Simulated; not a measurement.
# Sm2Bi2Si4, r2SCAN: a self-consistent calculation at fixed positions

Program: an electronic-structure code (development build), plane waves with its own PAW datasets. The cell is a known structure type with other elements put in, then strained and with its atoms displaced. It was generated, and needn't be a real material.

## Input

Lengths are in Å, energies in eV and positions fractional. Keys for the starting density, mixing and convergence are left out.

```yaml
crystal:
  lattice:
    - [4.339583, 0.03401, 0.021401]
    - [2.09917, -8.925521, -0.018249]
    - [-0.020947, -0.013645, -4.248855]
  atoms:
    - { symbol: Sm, position: [0.160779, 0.793067, 0.725699] }
    - { symbol: Sm, position: [0.895231, 0.198545, 0.250446] }
    - { symbol: Bi, position: [0.674764, 0.506127, 0.734695] }
    - { symbol: Bi, position: [0.276651, 0.474289, 0.189161] }
    - { symbol: Si, position: [0.458602, 0.082591, 0.747989] }
    - { symbol: Si, position: [0.481765, 0.925152, 0.259914] }
    - { symbol: Si, position: [0.351612, 0.364778, 0.756387] }
    - { symbol: Si, position: [0.676433, 0.640047, 0.30651] }
kpoints:
  mp_grid: { grid: [4, 2, 4], shift: [0.5, 0.0, 0.5] }
magnetization:
  spin_polarized: false
scf:
  occupations: { method: gaussian, width: 0.0373 }
  lower_state_search: standard
hamiltonian:
  pseudopotentials: { kind: paw }
  xc: r2scan
basis:
  ecutwfc: 500
```

## Result

- Free energy: -43874.2520 eV per cell, -5484.2815 eV per atom (its zero depends on the PAW datasets)
- Energy extrapolated to zero smearing: -43874.2488 eV per cell
- Valence electrons: 78
- k-points at the start of the run: 16
- Spin: not polarised

Electrons near each atom are the smooth valence density's integral over a sphere (radii in Å: Sm 1.40, Bi 1.40, Si 1.40). The spheres may overlap, only waves up to 11 Å⁻¹ are summed, and the values aren't ionic charges.

| Atom | Electrons |
|---|---|
| Sm 1 | 13.79 |
| Sm 2 | 13.74 |
| Bi 3 | 13.78 |
| Bi 4 | 13.63 |
| Si 5 | 3.27 |
| Si 6 | 3.29 |
| Si 7 | 4.71 |
| Si 8 | 3.97 |

Long-wave Fourier components of the smooth valence density, as its integral over the cell times exp(-iG·r), in electrons:

| h k l | d, Å | Re | Im |
|---|---|---|---|
| 0 1 0 | 8.942 | -17.1 | -1.53 |
| 0 2 0 | 4.471 | 3.67 | 1.49 |
| 0 0 1 | 4.249 | 0.30 | 0.72 |
| 1 0 0 | 4.232 | 1.96 | -4.30 |
| 1 1 0 | 4.202 | 19.6 | -2.60 |
| 0 1 1 | 3.847 | -20.4 | -4.34 |
| 0 1 -1 | 3.828 | 14.5 | -1.32 |
| 1 -1 0 | 3.535 | -1.93 | 1.97 |
| 1 2 0 | 3.482 | -3.66 | -0.84 |
| 0 2 1 | 3.090 | -3.85 | 1.24 |
| 0 2 -1 | 3.070 | 10.5 | 0.34 |
| 1 0 -1 | 3.015 | -0.96 | 2.06 |
| 1 1 -1 | 2.999 | -5.67 | -0.55 |
| 1 0 1 | 2.982 | -0.33 | -7.70 |

This state isn't known to be the ground state.
